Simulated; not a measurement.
# Mn2Al2F10, PBEsol: a self-consistent calculation at fixed positions

Program: an electronic-structure code (development build), plane waves with its own PAW datasets. The cell is strained, with displaced atoms. It was generated, and needn't be a real material.

## Input

Lengths are in Å, energies in eV and positions fractional. Keys for the starting density, mixing and convergence are left out.

```yaml
crystal:
  lattice:
    - [3.649806, 0.031024, 0.013982]
    - [1.782251, -4.910239, -0.025227]
    - [-0.03721, -0.062363, -9.752997]
  atoms:
    - { symbol: Mn, position: [0.523792, 0.994483, 0.008425] }
    - { symbol: Mn, position: [0.506272, 0.005762, 0.496612] }
    - { symbol: Al, position: [0.19916, 0.57815, 0.74436] }
    - { symbol: Al, position: [0.815774, 0.414571, 0.246593] }
    - { symbol: F, position: [0.31684, 0.348321, 0.882969] }
    - { symbol: F, position: [0.681803, 0.648569, 0.389515] }
    - { symbol: F, position: [0.675004, 0.659904, 0.117559] }
    - { symbol: F, position: [0.326386, 0.335902, 0.615471] }
    - { symbol: F, position: [0.066544, 0.873408, 0.885445] }
    - { symbol: F, position: [0.939127, 0.141194, 0.387405] }
    - { symbol: F, position: [0.930113, 0.15199, 0.108364] }
    - { symbol: F, position: [0.057106, 0.866514, 0.62712] }
    - { symbol: F, position: [0.691009, 0.624337, 0.752362] }
    - { symbol: F, position: [0.313933, 0.376283, 0.245828] }
kpoints:
  mp_grid: { grid: [5, 4, 2], shift: [0.5, 0.5, 0.5] }
magnetization:
  spin_polarized: false
scf:
  occupations: { method: fermi_dirac }
  lower_state_search: "off"
hamiltonian:
  pseudopotentials: { kind: paw }
  xc: pbesol
basis:
  ecutwfc: 420
```

## Result

- Free energy: -16797.2019 eV per cell, -1199.8001 eV per atom (its zero depends on the PAW datasets)
- Energy extrapolated to zero smearing: -16796.8726 eV per cell
- Valence electrons: 106
- k-points at the start of the run: 20
- Spin: not polarised

Electrons near each atom are the smooth valence density's integral over a sphere (radii in Å: Mn 1.40, Al 1.40, F 0.96). The spheres may overlap, only waves up to 11 Å⁻¹ are summed, and the values aren't ionic charges.

| Atom | Electrons |
|---|---|
| Mn 1 | 14.09 |
| Mn 2 | 14.04 |
| Al 3 | 4.47 |
| Al 4 | 4.33 |
| F 5 | 6.75 |
| F 6 | 6.73 |
| F 7 | 6.78 |
| F 8 | 6.76 |
| F 9 | 6.67 |
| F 10 | 6.70 |
| F 11 | 6.71 |
| F 12 | 6.72 |
| F 13 | 6.79 |
| F 14 | 6.80 |

Long-wave Fourier components of the smooth valence density, as its integral over the cell times exp(-iG·r), in electrons:

| h k l | d, Å | Re | Im |
|---|---|---|---|
| 0 0 1 | 9.752 | 0.48 | -0.19 |
| 0 1 0 | 4.925 | 15.9 | -1.07 |
| 0 0 2 | 4.876 | 15.8 | -1.08 |
| 0 1 1 | 4.419 | -8.63 | 1.08 |
| 0 1 -1 | 4.374 | 8.79 | 0.66 |
| 0 1 2 | 3.487 | 31.4 | -1.78 |
| 0 1 -2 | 3.443 | 31.5 | -0.29 |
| 1 0 0 | 3.441 | -14.6 | 2.37 |
| 1 1 0 | 3.403 | -17.3 | 1.21 |
| 1 0 -1 | 3.257 | -9.53 | -0.69 |
| 0 0 3 | 3.251 | -0.16 | -3.97 |
| 1 0 1 | 3.233 | 10.2 | 2.21 |
| 1 1 -1 | 3.216 | 10.7 | -0.87 |
| 1 1 1 | 3.211 | -9.57 | 1.51 |

This state isn't known to be the ground state.
